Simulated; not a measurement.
# Fe2O4Ag2, r2SCAN: a self-consistent calculation at fixed positions

Program: an electronic-structure code (development build), plane waves with its own PAW datasets. The cell matches entry 2105341 of the Crystallography Open Database, at 1.038 times its volume per atom.

## Input

Lengths are in Å, energies in eV and positions fractional. Keys for the starting density, mixing and convergence are left out.

```yaml
crystal:
  lattice:
    - [3.07734853, 0.0, 0.0]
    - [-1.53867427, 2.66506079, 0.0]
    - [0.0, 0.0, 12.55141003]
  atoms:
    - { symbol: Fe, position: [0.0, 0.0, 0.0], spin: 4.0 }
    - { symbol: Fe, position: [0.0, 0.0, 0.5], spin: -4.0 }
    - { symbol: O, position: [0.3333, 0.6667, 0.0833] }
    - { symbol: O, position: [0.6666, 0.3333, 0.5833] }
    - { symbol: O, position: [0.3333, 0.6667, 0.4167] }
    - { symbol: O, position: [0.6667, 0.3334, 0.9167] }
    - { symbol: Ag, position: [0.3333, 0.6667, 0.25] }
    - { symbol: Ag, position: [0.6666, 0.3333, 0.75] }
kpoints:
  mp_grid: { grid: [7, 7, 2], shift: [0.0, 0.0, 0.0] }
magnetization:
  spin_polarized: true
scf:
  occupations: { method: fermi_dirac }
hamiltonian:
  pseudopotentials: { kind: paw }
  xc: r2scan
basis:
  ecutwfc: 500
```

## Result

- Free energy: -26452.4044 eV per cell, -3306.5506 eV per atom (its zero depends on the PAW datasets)
- Energy extrapolated to zero smearing: -26452.4024 eV per cell
- Valence electrons: 94
- k-points at the start of the run: 50
- Spin: collinear
- Total spin moment of the cell: about 0.0 μB

Electrons near each atom are the smooth valence density's integral over a sphere (radii in Å: Fe 1.40, O 0.95, Ag 1.40). The spheres may overlap, only waves up to 11 Å⁻¹ are summed, and the values aren't ionic charges. The spin moments are the program's own, from other spheres that don't overlap.

| Atom | Electrons | Spin moment, μB |
|---|---|---|
| Fe 1 | 15.54 | 3.96 |
| Fe 2 | 15.54 | -3.96 |
| O 3 | 5.71 | 0.32 |
| O 4 | 5.71 | -0.32 |
| O 5 | 5.71 | -0.32 |
| O 6 | 5.71 | 0.32 |
| Ag 7 | 18.10 | 0.00 |
| Ag 8 | 18.10 | 0.00 |

Long-wave Fourier components of the smooth valence density, as its integral over the cell times exp(-iG·r), in electrons:

| h k l | d, Å | Re | Im |
|---|---|---|---|
| 0 0 2 | 6.276 | 6.00 | 0.00 |
| 0 0 4 | 3.138 | 39.8 | 0.00 |
| 1 -1 0 | 2.665 | 1.06 | -0.01 |
| 1 0 0 | 2.665 | 1.07 | 0.00 |
| 0 1 0 | 2.665 | 1.07 | 0.00 |
| 1 -1 1 | 2.607 | 26.5 | 0.01 |
| 1 -1 -1 | 2.607 | -26.5 | -0.01 |
| 1 0 1 | 2.607 | -26.5 | -0.01 |
| 1 0 -1 | 2.607 | 26.5 | 0.01 |
| 0 1 1 | 2.607 | 26.5 | 0.00 |
| 0 1 -1 | 2.607 | -26.5 | 0.00 |
| 1 -1 2 | 2.453 | 26.5 | 0.00 |
| 1 -1 -2 | 2.453 | 26.5 | 0.00 |
| 1 0 2 | 2.453 | 26.5 | 0.00 |

This state isn't known to be the ground state.
